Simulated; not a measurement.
# Li4Br4, PBEsol with spin-orbit coupling: a self-consistent calculation at fixed positions

Program: an electronic-structure code (development build), plane waves with its own PAW datasets. The cell is a known structure type with other elements put in, at an estimated volume, with no exact symmetry. It was generated, and needn't be a real material.

## Input

Lengths are in Å, energies in eV and positions fractional. Keys for the starting density, mixing and convergence are left out.

```yaml
crystal:
  lattice:
    - [3.70481388, -0.03543555, -0.00547629]
    - [-0.06076254, 6.36777344, -0.03675125]
    - [-0.06469276, -0.0355418, 6.27544401]
  atoms:
    - { symbol: Li, position: [0.117581, 0.502598, 0.461184] }
    - { symbol: Li, position: [0.625242, 0.004784, 0.459582] }
    - { symbol: Li, position: [0.128891, 0.50136, 0.954816] }
    - { symbol: Li, position: [0.641652, 0.99997, 0.961647] }
    - { symbol: Br, position: [0.127537, 0.160899, 0.70674] }
    - { symbol: Br, position: [0.631996, 0.666239, 0.709821] }
    - { symbol: Br, position: [0.132952, 0.833718, 0.211564] }
    - { symbol: Br, position: [0.62817, 0.32835, 0.215206] }
kpoints:
  mp_grid: { grid: [5, 3, 3], shift: [0.0, 0.5, 0.5] }
magnetization:
  noncollinear: true
  spin_orbit: true
scf:
  occupations: { method: fermi_dirac }
hamiltonian:
  pseudopotentials: { kind: paw_fr }
  xc: pbesol
basis:
  ecutwfc: 420
```

## Result

- Free energy: -11771.5834 eV per cell, -1471.4479 eV per atom (its zero depends on the PAW datasets)
- Energy extrapolated to zero smearing: -11771.5834 eV per cell
- Valence electrons: 40
- k-points at the start of the run: 23
- Spin: spinor wavefunctions, with every site's spin moment under 0.01 μB

Electrons near each atom are the smooth valence density's integral over a sphere (radii in Å: Li 1.40, Br 1.40). The spheres may overlap, only waves up to 11 Å⁻¹ are summed, and the values aren't ionic charges.

| Atom | Electrons |
|---|---|
| Li 1 | 2.74 |
| Li 2 | 2.78 |
| Li 3 | 2.70 |
| Li 4 | 2.73 |
| Br 5 | 6.16 |
| Br 6 | 6.16 |
| Br 7 | 6.16 |
| Br 8 | 6.15 |

Long-wave Fourier components of the smooth valence density, as its integral over the cell times exp(-iG·r), in electrons:

| h k l | d, Å | Re | Im |
|---|---|---|---|
| 0 1 0 | 6.367 | 0.34 | -0.01 |
| 0 0 1 | 6.275 | -0.38 | -0.03 |
| 0 1 -1 | 4.495 | 0.25 | 0.30 |
| 0 1 1 | 4.444 | -0.17 | 0.06 |
| 1 0 0 | 3.704 | 0.19 | 0.18 |
| 1 -1 0 | 3.229 | -0.92 | 0.53 |
| 1 0 -1 | 3.207 | 0.07 | -0.20 |
| 0 2 0 | 3.183 | 1.18 | -0.43 |
| 1 1 0 | 3.175 | -0.64 | 0.88 |
| 1 0 1 | 3.173 | -0.05 | 0.23 |
| 0 0 2 | 3.138 | -4.56 | -2.28 |
| 1 -1 -1 | 2.876 | 4.66 | -7.82 |
| 1 -1 1 | 2.866 | -7.46 | 5.40 |
| 0 2 -1 | 2.852 | -8.73 | 1.97 |

This state isn't known to be the ground state.
